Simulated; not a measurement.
# H4PtNa2NBiCa3, r2SCAN: a self-consistent calculation at fixed positions

Program: an electronic-structure code (development build), plane waves with its own PAW datasets. The cell is a stack of two films. It was generated, and needn't be a real material.

## Input

Lengths are in Å, energies in eV and positions fractional. Keys for the starting density, mixing and convergence are left out.

```yaml
crystal:
  lattice:
    - [4.867775, -0.00986, -0.024929]
    - [-0.216176, -4.844921, -0.034684]
    - [-0.044774, 0.064513, 8.889417]
  atoms:
    - { symbol: H, position: [0.60064, 0.800945, 0.091173] }
    - { symbol: H, position: [0.883388, 0.513323, 0.334184] }
    - { symbol: H, position: [0.101244, 0.30515, 0.15209] }
    - { symbol: H, position: [0.314284, 0.091487, 0.331794] }
    - { symbol: Pt, position: [0.103486, 0.31943, 0.336131] }
    - { symbol: Na, position: [0.616758, 0.304771, 0.126802] }
    - { symbol: Na, position: [0.106489, 0.808204, 0.121987] }
    - { symbol: "N", position: [0.632004, 0.640116, 0.59308] }
    - { symbol: Bi, position: [0.150358, 0.138119, 0.85195] }
    - { symbol: Ca, position: [0.141657, 0.638833, 0.58976] }
    - { symbol: Ca, position: [0.633024, 0.632724, 0.853445] }
    - { symbol: Ca, position: [0.642885, 0.128407, 0.594689] }
kpoints:
  mp_grid: { grid: [4, 4, 2], shift: [0.5, 0.0, 0.5] }
magnetization:
  spin_polarized: false
scf:
  occupations: { method: fermi_dirac }
  lower_state_search: "off"
hamiltonian:
  pseudopotentials: { kind: paw }
  xc: r2scan
basis:
  ecutwfc: 500
```

## Result

- Free energy: -33843.3140 eV per cell, -2820.2762 eV per atom (its zero depends on the PAW datasets)
- Energy extrapolated to zero smearing: -33843.2866 eV per cell
- Valence electrons: 90
- k-points at the start of the run: 16
- Spin: not polarised

Electrons near each atom are the smooth valence density's integral over a sphere (radii in Å: H 0.66, Pt 1.40, Na 1.40, N 1.02, Bi 1.40, Ca 1.40). The spheres may overlap, only waves up to 11 Å⁻¹ are summed, and the values aren't ionic charges.

| Atom | Electrons |
|---|---|
| H 1 | 0.64 |
| H 2 | 0.86 |
| H 3 | 0.67 |
| H 4 | 0.79 |
| Pt 5 | 17.55 |
| Na 6 | 8.28 |
| Na 7 | 8.32 |
| N 8 | 4.72 |
| Bi 9 | 13.03 |
| Ca 10 | 8.58 |
| Ca 11 | 8.55 |
| Ca 12 | 8.51 |

Long-wave Fourier components of the smooth valence density, as its integral over the cell times exp(-iG·r), in electrons:

| h k l | d, Å | Re | Im |
|---|---|---|---|
| 0 0 1 | 8.888 | -1.80 | 1.47 |
| 1 0 0 | 4.863 | 10.8 | -8.93 |
| 0 1 0 | 4.845 | -6.42 | -12.9 |
| 0 0 2 | 4.444 | -5.03 | -2.58 |
| 1 0 -1 | 4.286 | 3.84 | 10.5 |
| 0 1 -1 | 4.280 | 17.9 | -3.49 |
| 1 0 1 | 4.247 | -8.80 | -10.4 |
| 0 1 1 | 4.228 | -4.07 | 7.81 |
| 1 -1 0 | 3.508 | 4.93 | -0.77 |
| 1 1 0 | 3.361 | -2.41 | -7.10 |
| 0 1 -2 | 3.299 | -13.6 | 9.70 |
| 1 0 -2 | 3.298 | -18.1 | -6.60 |
| 1 -1 1 | 3.266 | 12.2 | -5.90 |
| 1 0 2 | 3.263 | 6.15 | 16.9 |

This state isn't known to be the ground state.
